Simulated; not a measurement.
# Se4Cu2O10, r2SCAN: a self-consistent calculation at fixed positions

Program: an electronic-structure code (development build), plane waves with its own PAW datasets. The cell is strained, with displaced atoms. It was generated, and needn't be a real material.

## Input

Lengths are in Å, energies in eV and positions fractional. Keys for the starting density, mixing and convergence are left out.

```yaml
crystal:
  lattice:
    - [-0.03774, 4.917774, -0.039017]
    - [6.173997, -2.506885, -0.084535]
    - [3.093691, 0.036232, -7.140335]
  atoms:
    - { symbol: Se, position: [0.191361, 0.271418, 0.175609] }
    - { symbol: Se, position: [0.908908, 0.717767, 0.333556] }
    - { symbol: Se, position: [0.816219, 0.727111, 0.823584] }
    - { symbol: Se, position: [0.08948, 0.276879, 0.655182] }
    - { symbol: Cu, position: [0.480829, 0.995967, 0.502531] }
    - { symbol: Cu, position: [0.536009, 0.027956, 0.984773] }
    - { symbol: O, position: [0.900584, 0.001233, 0.245744] }
    - { symbol: O, position: [0.106922, 0.007976, 0.739331] }
    - { symbol: O, position: [0.397009, 0.248576, 0.338754] }
    - { symbol: O, position: [0.143418, 0.767572, 0.174621] }
    - { symbol: O, position: [0.594047, 0.732466, 0.644119] }
    - { symbol: O, position: [0.864432, 0.263058, 0.84541] }
    - { symbol: O, position: [0.39561, 0.243551, 0.995138] }
    - { symbol: O, position: [0.157333, 0.754684, 0.505348] }
    - { symbol: O, position: [0.600374, 0.765489, 0.989333] }
    - { symbol: O, position: [0.852374, 0.265997, 0.503662] }
kpoints:
  mp_grid: { grid: [4, 3, 3], shift: [0.5, 0.5, 0.5] }
magnetization:
  spin_polarized: false
scf:
  occupations: { method: fermi_dirac }
  lower_state_search: "off"
hamiltonian:
  pseudopotentials: { kind: paw }
  xc: r2scan
total_charge: 1
basis:
  ecutwfc: 500
```

## Result

- Free energy: -40851.3710 eV per cell, -2553.2107 eV per atom (its zero depends on the PAW datasets)
- Energy extrapolated to zero smearing: -40851.3000 eV per cell
- Valence electrons: 161
- k-points at the start of the run: 18
- Spin: not polarised

Electrons near each atom are the smooth valence density's integral over a sphere (radii in Å: Se 1.40, Cu 1.40, O 0.95). The spheres may overlap, only waves up to 11 Å⁻¹ are summed, and the values aren't ionic charges.

| Atom | Electrons |
|---|---|
| Se 1 | 16.63 |
| Se 2 | 16.81 |
| Se 3 | 16.00 |
| Se 4 | 16.52 |
| Cu 5 | 19.18 |
| Cu 6 | 19.43 |
| O 7 | 5.91 |
| O 8 | 5.92 |
| O 9 | 5.84 |
| O 10 | 5.97 |
| O 11 | 5.64 |
| O 12 | 5.74 |
| O 13 | 5.68 |
| O 14 | 5.71 |
| O 15 | 5.67 |
| O 16 | 5.78 |

Long-wave Fourier components of the smooth valence density, as its integral over the cell times exp(-iG·r), in electrons:

| h k l | d, Å | Re | Im |
|---|---|---|---|
| 0 0 1 | 7.086 | -3.41 | 1.64 |
| 0 1 1 | 5.685 | 1.17 | -3.06 |
| 0 1 0 | 5.606 | 36.0 | -3.01 |
| 1 -1 0 | 4.538 | 2.80 | -2.27 |
| 1 0 0 | 4.469 | 3.14 | 0.65 |
| 1 0 1 | 4.130 | -27.6 | 4.34 |
| 1 -1 -1 | 4.116 | 25.8 | 4.24 |
| 0 1 2 | 3.783 | 3.50 | -2.60 |
| 0 1 -1 | 3.713 | 2.32 | -4.16 |
| 1 -1 1 | 3.582 | -3.49 | -0.01 |
| 0 0 2 | 3.543 | 8.55 | 1.38 |
| 1 0 -1 | 3.506 | 2.34 | 7.82 |
| 1 -2 -1 | 3.156 | -16.5 | 0.69 |
| 1 1 1 | 3.116 | 17.3 | 8.15 |

This state isn't known to be the ground state.
